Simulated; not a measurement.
# O3PbTi, B3LYP: a self-consistent calculation at fixed positions

Program: an electronic-structure code (development build), plane waves with its own PAW datasets. The cell is strained, with displaced atoms. It was generated, and needn't be a real material.

## Input

Lengths are in Å, energies in eV and positions fractional. Keys for the starting density, mixing and convergence are left out.

```yaml
crystal:
  lattice:
    - [3.95645692, 0.05928976, 0.03385857]
    - [0.05928976, 3.95267485, 0.03746476]
    - [0.03586117, 0.03968065, 4.05304576]
  atoms:
    - { symbol: O, position: [0.49312562, 0.03039366, 0.59191009] }
    - { symbol: O, position: [0.0159219, 0.47970428, 0.61103279] }
    - { symbol: O, position: [0.49284605, 0.50415703, 0.13843943] }
    - { symbol: Pb, position: [0.00179677, 0.00689538, 0.00226232] }
    - { symbol: Ti, position: [0.51136152, 0.50917879, 0.55560359], spin: 1.0 }
kpoints:
  mp_grid: { grid: [3, 3, 3], shift: [0, 0, 0] }
magnetization:
  spin_polarized: true
scf:
  occupations: { method: fermi_dirac }
hamiltonian:
  pseudopotentials: { kind: paw }
  xc: b3lyp
basis:
  ecutwfc: 420
```

## Result

The hybrid ran on the mesh above. Its free energy and density were then corrected to a 5×5×5 mesh, by adding the change that a BLYP run showed between the two meshes.

- Free energy: -16138.9538 eV per cell, -3227.7908 eV per atom (its zero depends on the PAW datasets)
- Valence electrons: 44
- k-points at the start of the run: 14
- Spin: collinear, with every site's spin moment under 0.01 μB

Electrons near each atom are the smooth valence density's integral over a sphere (radii in Å: O 0.95, Pb 1.40, Ti 1.40). The spheres may overlap, only waves up to 11 Å⁻¹ are summed, and the values aren't ionic charges.

| Atom | Electrons |
|---|---|
| O 1 | 5.76 |
| O 2 | 5.76 |
| O 3 | 5.80 |
| Pb 4 | 11.80 |
| Ti 5 | 12.21 |

Long-wave Fourier components of the smooth valence density, as the integral over the cell of the density times exp(-iG·r), in electrons:

| h k l | d, Å | Re | Im |
|---|---|---|---|
| 0 0 1 | 4.052 | -3.68 | 4.97 |
| 1 0 0 | 3.955 | -4.33 | -0.47 |
| 0 1 0 | 3.951 | -4.39 | -1.42 |
| 0 1 1 | 2.856 | 11.2 | 1.02 |
| 1 0 1 | 2.854 | 11.1 | 1.17 |
| 1 1 0 | 2.837 | 9.41 | -0.62 |
| 1 0 -1 | 2.807 | 10.8 | -1.47 |
| 0 1 -1 | 2.802 | 9.45 | 0.09 |
| 1 -1 0 | 2.754 | 9.36 | 0.39 |
| 1 1 1 | 2.353 | 8.63 | -5.41 |
| 1 1 -1 | 2.297 | 8.24 | 5.38 |
| 1 -1 -1 | 2.279 | 7.87 | 5.64 |
| 1 -1 1 | 2.276 | 8.19 | -4.67 |
| 0 0 2 | 2.026 | 9.30 | -12.2 |

This state isn't known to be the ground state. A hybrid can settle in a wrong state on a partly filled d or f shell, so these values are doubtful.
